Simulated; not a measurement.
# I2Ba2H2, r2SCAN: a self-consistent calculation at fixed positions

Program: an electronic-structure code (development build), plane waves with its own PAW datasets. The cell is strained, with displaced atoms. It was generated, and needn't be a real material.

## Input

Lengths are in Å, energies in eV and positions fractional. Keys for the starting density, mixing and convergence are left out.

```yaml
crystal:
  lattice:
    - [4.782369, -0.038935, -0.012435]
    - [-0.038935, 4.815162, -0.006925]
    - [-0.020441, -0.011384, 7.80642]
  atoms:
    - { symbol: I, position: [0.200676, 0.236233, 0.661915] }
    - { symbol: I, position: [0.713472, 0.797607, 0.342136] }
    - { symbol: Ba, position: [0.22247, 0.281784, 0.194453] }
    - { symbol: Ba, position: [0.679264, 0.760811, 0.82817] }
    - { symbol: H, position: [0.789588, 0.286636, 0.949621] }
    - { symbol: H, position: [0.213713, 0.725382, 0.970007] }
kpoints:
  mp_grid: { grid: [4, 4, 3], shift: [0.0, 0.0, 0.0] }
magnetization:
  spin_polarized: false
scf:
  occupations: { method: fermi_dirac }
  lower_state_search: "off"
hamiltonian:
  pseudopotentials: { kind: paw }
  xc: r2scan
basis:
  ecutwfc: 500
```

## Result

- Free energy: -27024.9795 eV per cell, -4504.1633 eV per atom (its zero depends on the PAW datasets)
- Energy extrapolated to zero smearing: -27024.9795 eV per cell
- Valence electrons: 56
- k-points at the start of the run: 26
- Spin: not polarised

Electrons near each atom are the smooth valence density's integral over a sphere (radii in Å: I 1.40, Ba 1.40, H 0.66). The spheres may overlap, only waves up to 11 Å⁻¹ are summed, and the values aren't ionic charges.

| Atom | Electrons |
|---|---|
| I 1 | 15.16 |
| I 2 | 15.16 |
| Ba 3 | 7.29 |
| Ba 4 | 7.33 |
| H 5 | 0.63 |
| H 6 | 0.64 |

Long-wave Fourier components of the smooth valence density, as its integral over the cell times exp(-iG·r), in electrons:

| h k l | d, Å | Re | Im |
|---|---|---|---|
| 0 0 1 | 7.806 | -8.07 | 0.35 |
| 0 1 0 | 4.815 | 4.02 | -0.43 |
| 1 0 0 | 4.782 | -0.04 | -0.22 |
| 0 1 -1 | 4.103 | -14.7 | 1.81 |
| 0 1 1 | 4.093 | 8.28 | -0.16 |
| 1 0 -1 | 4.087 | -12.1 | -2.85 |
| 1 0 1 | 4.068 | 10.6 | 3.03 |
| 0 0 2 | 3.903 | -15.3 | 2.12 |
| 1 -1 0 | 3.421 | 26.5 | 11.7 |
| 1 1 0 | 3.366 | -27.6 | -4.98 |
| 1 -1 -1 | 3.135 | -11.5 | -3.16 |
| 1 -1 1 | 3.131 | -7.22 | -2.53 |
| 1 1 -1 | 3.097 | 4.13 | -0.25 |
| 1 1 1 | 3.084 | 14.7 | 2.38 |

This state isn't known to be the ground state.
